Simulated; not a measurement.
# YF, r2SCAN: a self-consistent calculation at fixed positions

Program: an electronic-structure code (development build), plane waves with its own PAW datasets. The cell is a known structure type with other elements put in, at an estimated volume. It was generated, and needn't be a real material.

## Input

Lengths are in Å, energies in eV and positions fractional. Keys for the starting density, mixing and convergence are left out.

```yaml
crystal:
  lattice:
    - [0.0, 2.636437, 2.636437]
    - [2.636437, 0.0, 2.636437]
    - [2.636437, 2.636437, 0.0]
  atoms:
    - { symbol: "Y", position: [0.0, 0.0, 0.0] }
    - { symbol: F, position: [0.5, 0.5, 0.5] }
kpoints:
  mp_grid: { grid: [6, 6, 6], shift: [0.0, 0.0, 0.0] }
magnetization:
  spin_polarized: false
scf:
  occupations: { method: fermi_dirac }
  lower_state_search: "off"
hamiltonian:
  pseudopotentials: { kind: paw }
  xc: r2scan
basis:
  ecutwfc: 500
```

## Result

- Free energy: -4670.8660 eV per cell, -2335.4330 eV per atom (its zero depends on the PAW datasets)
- Energy extrapolated to zero smearing: -4670.8340 eV per cell
- Valence electrons: 18
- k-points at the start of the run: 16
- Spin: not polarised

Electrons near each atom are the smooth valence density's integral over a sphere (radii in Å: Y 1.40, F 0.96). The spheres may overlap, only waves up to 11 Å⁻¹ are summed, and the values aren't ionic charges.

| Atom | Electrons |
|---|---|
| Y 1 | 8.82 |
| F 2 | 6.71 |

Long-wave Fourier components of the smooth valence density, as its integral over the cell times exp(-iG·r), in electrons:

| h k l | d, Å | Re | Im |
|---|---|---|---|
| 0 0 1 | 3.044 | -0.17 | 0.00 |
| 0 1 0 | 3.044 | -0.17 | 0.00 |
| 1 0 0 | 3.044 | -0.17 | 0.00 |
| 1 1 1 | 3.044 | -0.17 | 0.00 |
| 0 1 1 | 2.636 | 9.45 | 0.00 |
| 1 0 1 | 2.636 | 9.45 | 0.00 |
| 1 1 0 | 2.636 | 9.45 | 0.00 |
| 0 1 -1 | 1.864 | 6.17 | 0.00 |
| 1 0 -1 | 1.864 | 6.17 | 0.00 |
| 1 1 2 | 1.864 | 6.17 | 0.00 |
| 1 2 1 | 1.864 | 6.17 | 0.00 |
| 1 -1 0 | 1.864 | 6.17 | 0.00 |
| 2 1 1 | 1.864 | 6.17 | 0.00 |
| 0 1 2 | 1.590 | -1.40 | 0.00 |

This state isn't known to be the ground state.
